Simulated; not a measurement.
# Co4RuTb, r2SCAN: a self-consistent calculation at fixed positions

Program: an electronic-structure code (development build), plane waves with its own PAW datasets. The cell is a crystal's, with a point defect. It was generated, and needn't be a real material.

## Input

Lengths are in Å, energies in eV and positions fractional. Keys for the starting density, mixing and convergence are left out.

```yaml
crystal:
  lattice:
    - [5.058472, 0.147656, -0.107387]
    - [-2.401362, 4.319571, 0.076497]
    - [-0.08644, 0.021195, 4.00167]
  atoms:
    - { symbol: Co, position: [0.320718, 0.665437, 0.997847] }
    - { symbol: Co, position: [0.66359, 0.330894, 0.969492] }
    - { symbol: Co, position: [0.503027, 0.027732, 0.536699] }
    - { symbol: Co, position: [0.476303, 0.495386, 0.514788] }
    - { symbol: Ru, position: [0.982934, 0.465359, 0.503547] }
    - { symbol: Tb, position: [0.004202, 0.034271, 0.964257] }
kpoints:
  mp_grid: { grid: [4, 4, 5], shift: [0.5, 0.0, 0.0] }
magnetization:
  spin_polarized: false
scf:
  occupations: { method: fermi_dirac }
hamiltonian:
  pseudopotentials: { kind: paw }
  xc: r2scan
basis:
  ecutwfc: 500
```

## Result

- Free energy: -36365.9007 eV per cell, -6060.9835 eV per atom (its zero depends on the PAW datasets)
- Energy extrapolated to zero smearing: -36365.7027 eV per cell
- Valence electrons: 103
- k-points at the start of the run: 40
- Spin: not polarised

Electrons near each atom are the smooth valence density's integral over a sphere (radii in Å: Co 1.39, Ru 1.40, Tb 1.40). The spheres may overlap, only waves up to 11 Å⁻¹ are summed, and the values aren't ionic charges.

| Atom | Electrons |
|---|---|
| Co 1 | 16.81 |
| Co 2 | 17.02 |
| Co 3 | 16.97 |
| Co 4 | 16.93 |
| Ru 5 | 15.36 |
| Tb 6 | 16.87 |

Long-wave Fourier components of the smooth valence density, as its integral over the cell times exp(-iG·r), in electrons:

| h k l | d, Å | Re | Im |
|---|---|---|---|
| 1 0 0 | 4.491 | -15.9 | -1.64 |
| 0 1 0 | 4.388 | -12.7 | -8.99 |
| 1 -1 0 | 4.269 | -13.4 | 3.01 |
| 0 0 1 | 3.999 | 1.90 | 10.9 |
| 1 0 -1 | 3.035 | 16.4 | 2.06 |
| 1 -1 -1 | 2.983 | 5.27 | 1.83 |
| 0 1 1 | 2.974 | 11.5 | 4.92 |
| 1 0 1 | 2.940 | 12.7 | -3.05 |
| 0 1 -1 | 2.937 | 5.13 | -0.46 |
| 1 -1 1 | 2.858 | 8.25 | 0.42 |
| 1 1 0 | 2.598 | 25.2 | 0.64 |
| 2 -1 0 | 2.524 | 24.7 | 2.09 |
| 1 -2 0 | 2.469 | 16.8 | -2.82 |
| 2 0 0 | 2.246 | 24.5 | 2.54 |

This state isn't known to be the ground state.
